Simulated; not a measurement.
# Ir2Si2, a composed functional: a self-consistent calculation at fixed positions

Program: an electronic-structure code (development build), plane waves with its own PAW datasets. The cell is a crystal's, with a point defect. It was generated, and needn't be a real material.

## Input

Lengths are in Å, energies in eV and positions fractional. Keys for the starting density, mixing and convergence are left out.

```yaml
crystal:
  lattice:
    - [3.641695, 0.0807, -0.131482]
    - [-1.75096, 3.127253, 0.02894]
    - [-0.181872, -0.058779, 4.895553]
  atoms:
    - { symbol: Ir, position: [0.991999, 0.009666, 0.979249], spin: 1.0 }
    - { symbol: Si, position: [0.029066, 0.027825, 0.496704] }
    - { symbol: Si, position: [0.35665, 0.690678, 0.247567] }
    - { symbol: Ir, position: [0.640369, 0.308375, 0.74174], spin: 1.0 }
kpoints:
  mp_grid: { grid: [3, 3, 2], shift: [0, 0, 0] }
magnetization:
  spin_polarized: true
scf:
  occupations: { method: fermi_dirac }
hamiltonian:
  pseudopotentials: { kind: paw }
  xc: { exchange: pbesol, correlation: pbesol, exx: { coeff: 0.134 } }
basis:
  ecutwfc: 420
```

## Result

The hybrid ran on the mesh above. Its free energy and density were then corrected to a 6×6×4 mesh, by adding the change that a PBEsol run showed between the two meshes.

- Free energy: -24884.4623 eV per cell, -6221.1156 eV per atom (its zero depends on the PAW datasets)
- Valence electrons: 42
- k-points at the start of the run: 10
- Spin: collinear
- Total spin moment of the cell: about 0.1 μB

Electrons near each atom are the smooth valence density's integral over a sphere (radii in Å: Ir 1.40, Si 1.40). The spheres may overlap, only waves up to 11 Å⁻¹ are summed, and the values aren't ionic charges. The spin moments are the program's own, from other spheres that don't overlap.

| Atom | Electrons | Spin moment, μB |
|---|---|---|
| Ir 1 | 16.80 | 0.03 |
| Si 2 | 4.35 | 0.00 |
| Si 3 | 3.75 | 0.00 |
| Ir 4 | 16.67 | 0.04 |

Long-wave Fourier components of the smooth valence density, as the integral over the cell of the density times exp(-iG·r), in electrons:

| h k l | d, Å | Re | Im |
|---|---|---|---|
| 0 0 1 | 4.885 | 10.5 | 13.0 |
| 1 0 0 | 3.210 | 4.28 | 7.49 |
| 0 1 0 | 3.165 | 7.47 | -9.55 |
| 1 -1 0 | 3.093 | 5.71 | -6.87 |
| 1 0 -1 | 2.780 | 16.4 | 4.40 |
| 0 1 -1 | 2.682 | -0.77 | 1.83 |
| 1 -1 -1 | 2.676 | 0.07 | 4.27 |
| 0 1 1 | 2.631 | 16.7 | -1.65 |
| 1 0 1 | 2.595 | 1.04 | -3.76 |
| 1 -1 1 | 2.555 | 15.4 | -1.39 |
| 0 0 2 | 2.442 | -0.18 | 1.09 |
| 1 0 -2 | 2.018 | 8.78 | -5.95 |
| 1 -1 -2 | 1.967 | 8.59 | 3.66 |
| 0 1 -2 | 1.954 | 7.56 | 3.14 |

This state isn't known to be the ground state. The atoms' spin moments are those before the correction to the finer mesh.
